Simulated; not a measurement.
# Nb2P2S2, PBE0: a self-consistent calculation at fixed positions

Program: an electronic-structure code (development build), plane waves with its own PAW datasets. The cell is strained, with displaced atoms. It was generated, and needn't be a real material.

## Input

Lengths are in Å, energies in eV and positions fractional. Keys for the starting density, mixing and convergence are left out.

```yaml
crystal:
  lattice:
    - [-0.007309, -0.000495, 4.741622]
    - [3.449787, 0.007006, -0.005318]
    - [1.740652, 5.96447, -2.374092]
  atoms:
    - { symbol: Nb, position: [0.630424, 0.968742, 0.217568], spin: 1.0 }
    - { symbol: Nb, position: [0.420131, 0.086444, 0.805858], spin: -1.0 }
    - { symbol: P, position: [0.196822, 0.587215, 0.986784] }
    - { symbol: P, position: [0.764448, 0.496916, 0.02264] }
    - { symbol: S, position: [0.230916, 0.763283, 0.441009] }
    - { symbol: S, position: [0.778016, 0.310296, 0.495504] }
kpoints:
  mp_grid: { grid: [4, 5, 3], shift: [0, 0, 0] }
magnetization:
  spin_polarized: true
scf:
  occupations: { method: gaussian, width: 0.0119 }
hamiltonian:
  pseudopotentials: { kind: paw }
  xc: pbe0
basis:
  ecutwfc: 420
```

## Result

- Free energy: -12427.3317 eV per cell, -2071.2219 eV per atom (its zero depends on the PAW datasets)
- Energy extrapolated to zero smearing: -12427.3317 eV per cell
- Valence electrons: 48
- k-points at the start of the run: 31
- Spin: collinear
- Total spin moment of the cell: about -0.4 μB

Electrons near each atom are the smooth valence density's integral over a sphere (radii in Å: Nb 1.40, P 1.39, S 1.32). The spheres may overlap, only waves up to 11 Å⁻¹ are summed, and the values aren't ionic charges. The spin moments are the program's own, from other spheres that don't overlap.

| Atom | Electrons | Spin moment, μB |
|---|---|---|
| Nb 1 | 11.97 | -0.04 |
| Nb 2 | 11.64 | -0.12 |
| P 3 | 4.99 | -0.01 |
| P 4 | 5.51 | -0.01 |
| S 5 | 5.29 | -0.04 |
| S 6 | 5.48 | -0.02 |

Long-wave Fourier components of the smooth valence density, as its integral over the cell times exp(-iG·r), in electrons:

| h k l | d, Å | Re | Im |
|---|---|---|---|
| 0 0 1 | 5.961 | 4.11 | -2.59 |
| 1 0 -1 | 4.406 | -14.3 | 1.31 |
| 1 0 0 | 4.406 | -12.1 | 2.48 |
| 0 1 1 | 3.317 | 6.58 | -1.06 |
| 0 1 0 | 3.310 | 8.98 | -1.15 |
| 1 0 -2 | 3.046 | 3.46 | 0.41 |
| 1 0 1 | 3.045 | 4.31 | -1.27 |
| 0 0 2 | 2.980 | -3.17 | 3.43 |
| 1 -1 -1 | 2.794 | -8.59 | -1.50 |
| 1 1 0 | 2.785 | -6.75 | 2.69 |
| 0 1 2 | 2.610 | -10.5 | 2.57 |
| 0 1 -1 | 2.600 | -3.04 | 0.73 |
| 1 -1 -2 | 2.533 | -4.12 | 0.32 |
| 1 1 1 | 2.527 | -3.14 | 0.16 |

This state isn't known to be the ground state.
